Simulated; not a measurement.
# O9P3RbRh, PBE: a self-consistent calculation at fixed positions

Program: an electronic-structure code (development build), plane waves with its own PAW datasets. The cell is a known structure type with other elements put in, at an estimated volume. It was generated, and needn't be a real material.

## Input

Lengths are in Å, energies in eV and positions fractional. Keys for the starting density, mixing and convergence are left out.

```yaml
crystal:
  lattice:
    - [5.188567, 2.99562, 2.390129]
    - [-5.188567, 2.99562, 2.390129]
    - [0.0, -5.99124, 2.390129]
  atoms:
    - { symbol: O, position: [0.6401, 0.9022, 0.9425] }
    - { symbol: O, position: [0.9425, 0.6401, 0.9022] }
    - { symbol: O, position: [0.9022, 0.9425, 0.6401] }
    - { symbol: P, position: [0.4795, 0.0311, 0.8974] }
    - { symbol: P, position: [0.8974, 0.4795, 0.0311] }
    - { symbol: P, position: [0.0311, 0.8974, 0.4795] }
    - { symbol: O, position: [0.2751, 0.8695, 0.6217] }
    - { symbol: O, position: [0.6217, 0.2751, 0.8695] }
    - { symbol: O, position: [0.8695, 0.6217, 0.2751] }
    - { symbol: Rb, position: [0.4933, 0.4933, 0.4933] }
    - { symbol: O, position: [0.3653, 0.0995, 0.0686] }
    - { symbol: O, position: [0.0686, 0.3653, 0.0995] }
    - { symbol: O, position: [0.0995, 0.0686, 0.3653] }
    - { symbol: Rh, position: [0.0, 0.0, 0.0] }
kpoints:
  mp_grid: { grid: [3, 3, 3], shift: [0.0, 0.0, 0.0] }
magnetization:
  spin_polarized: false
scf:
  occupations: { method: tetrahedron }
  lower_state_search: "off"
hamiltonian:
  pseudopotentials: { kind: paw }
  xc: pbe
basis:
  ecutwfc: 420
```

## Result

- Free energy: -17047.4249 eV per cell, -1217.6732 eV per atom (its zero depends on the PAW datasets)
- Valence electrons: 95
- k-points at the start of the run: 6
- Spin: not polarised

Electrons near each atom are the smooth valence density's integral over a sphere (radii in Å: O 0.95, P 1.39, Rb 1.40, Rh 1.40). The spheres may overlap, only waves up to 11 Å⁻¹ are summed, and the values aren't ionic charges.

| Atom | Electrons |
|---|---|
| O 1 | 5.87 |
| O 2 | 5.87 |
| O 3 | 5.87 |
| P 4 | 8.78 |
| P 5 | 8.78 |
| P 6 | 8.78 |
| O 7 | 5.93 |
| O 8 | 5.93 |
| O 9 | 5.93 |
| Rb 10 | 7.48 |
| O 11 | 5.86 |
| O 12 | 5.86 |
| O 13 | 5.86 |
| Rh 14 | 16.29 |

Long-wave Fourier components of the smooth valence density, as its integral over the cell times exp(-iG·r), in electrons:

| h k l | d, Å | Re | Im |
|---|---|---|---|
| 0 0 1 | 5.605 | 21.4 | 2.77 |
| 0 1 0 | 5.605 | 21.4 | 2.77 |
| 1 0 0 | 5.605 | 21.4 | 2.77 |
| 0 1 -1 | 5.189 | 16.0 | -17.5 |
| 1 0 -1 | 5.189 | 16.0 | 17.5 |
| 1 -1 0 | 5.189 | 16.0 | -17.5 |
| 1 1 -1 | 3.808 | -6.84 | -6.31 |
| 1 -1 1 | 3.808 | -6.84 | -6.31 |
| 1 -1 -1 | 3.808 | -6.84 | 6.31 |
| 0 1 1 | 3.330 | 3.83 | -0.65 |
| 1 0 1 | 3.330 | 3.83 | -0.65 |
| 1 1 0 | 3.330 | 3.83 | -0.65 |
| 0 1 -2 | 3.070 | 12.0 | 1.26 |
| 0 2 -1 | 3.070 | 14.4 | 0.08 |

This state isn't known to be the ground state.
